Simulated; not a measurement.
# Ir4Sb4Se4, r2SCAN: a self-consistent calculation at fixed positions

Program: an electronic-structure code (development build), plane waves with its own PAW datasets. The cell is a known structure type with other elements put in, at an estimated volume. It was generated, and needn't be a real material.

## Input

Lengths are in Å, energies in eV and positions fractional. Keys for the starting density, mixing and convergence are left out.

```yaml
crystal:
  lattice:
    - [6.221543, 0.0, 0.0]
    - [0.0, 6.221543, 0.0]
    - [0.0, 0.0, 6.221543]
  atoms:
    - { symbol: Ir, position: [0.9933, 0.2612, 0.0022] }
    - { symbol: Ir, position: [0.0067, 0.7388, 0.5022] }
    - { symbol: Ir, position: [0.5067, 0.2612, 0.5022] }
    - { symbol: Ir, position: [0.4933, 0.7388, 0.0022] }
    - { symbol: Sb, position: [0.3776, 0.6276, 0.3776] }
    - { symbol: Sb, position: [0.6224, 0.3724, 0.8776] }
    - { symbol: Sb, position: [0.1224, 0.6276, 0.8776] }
    - { symbol: Sb, position: [0.8776, 0.3724, 0.3776] }
    - { symbol: Se, position: [0.6224, 0.8724, 0.6224] }
    - { symbol: Se, position: [0.3776, 0.1276, 0.1224] }
    - { symbol: Se, position: [0.8776, 0.8724, 0.1224] }
    - { symbol: Se, position: [0.1224, 0.1276, 0.6224] }
kpoints:
  mp_grid: { grid: [3, 3, 3], shift: [0.5, 0.5, 0.5] }
magnetization:
  spin_polarized: false
scf:
  occupations: { method: fermi_dirac, width: 0.0424 }
  lower_state_search: "off"
hamiltonian:
  pseudopotentials: { kind: paw }
  xc: r2scan
basis:
  ecutwfc: 500
```

## Result

- Free energy: -95710.0154 eV per cell, -7975.8346 eV per atom (its zero depends on the PAW datasets)
- Energy extrapolated to zero smearing: -95710.0154 eV per cell
- Valence electrons: 192
- k-points at the start of the run: 8
- Spin: not polarised

Electrons near each atom are the smooth valence density's integral over a sphere (radii in Å: Ir 1.40, Sb 1.40, Se 1.40). The spheres may overlap, only waves up to 11 Å⁻¹ are summed, and the values aren't ionic charges.

| Atom | Electrons |
|---|---|
| Ir 1 | 16.20 |
| Ir 2 | 16.20 |
| Ir 3 | 16.20 |
| Ir 4 | 16.20 |
| Sb 5 | 13.37 |
| Sb 6 | 13.37 |
| Sb 7 | 13.37 |
| Sb 8 | 13.37 |
| Se 9 | 15.14 |
| Se 10 | 15.14 |
| Se 11 | 15.14 |
| Se 12 | 15.14 |

Long-wave Fourier components of the smooth valence density, as the integral over the cell of the density times exp(-iG·r), in electrons:

| h k l | d, Å | Re | Im |
|---|---|---|---|
| 0 1 0 | 6.221 | -0.15 | 0.00 |
| 1 1 0 | 4.399 | -1.21 | 0.00 |
| 1 -1 0 | 4.399 | 1.21 | 0.00 |
| 1 1 1 | 3.592 | 2.08 | -13.6 |
| 1 1 -1 | 3.592 | -2.08 | -13.6 |
| 1 -1 1 | 3.592 | -2.08 | 13.6 |
| 1 -1 -1 | 3.592 | 2.08 | 13.6 |
| 0 0 2 | 3.111 | 44.1 | -9.26 |
| 0 2 0 | 3.111 | -43.6 | 0.00 |
| 2 0 0 | 3.111 | 43.9 | 0.00 |
| 0 1 2 | 2.782 | -2.73 | -51.6 |
| 0 1 -2 | 2.782 | -2.73 | 51.6 |
| 1 2 0 | 2.782 | -52.0 | 0.00 |
| 1 -2 0 | 2.782 | 52.0 | 0.00 |

This state isn't known to be the ground state.
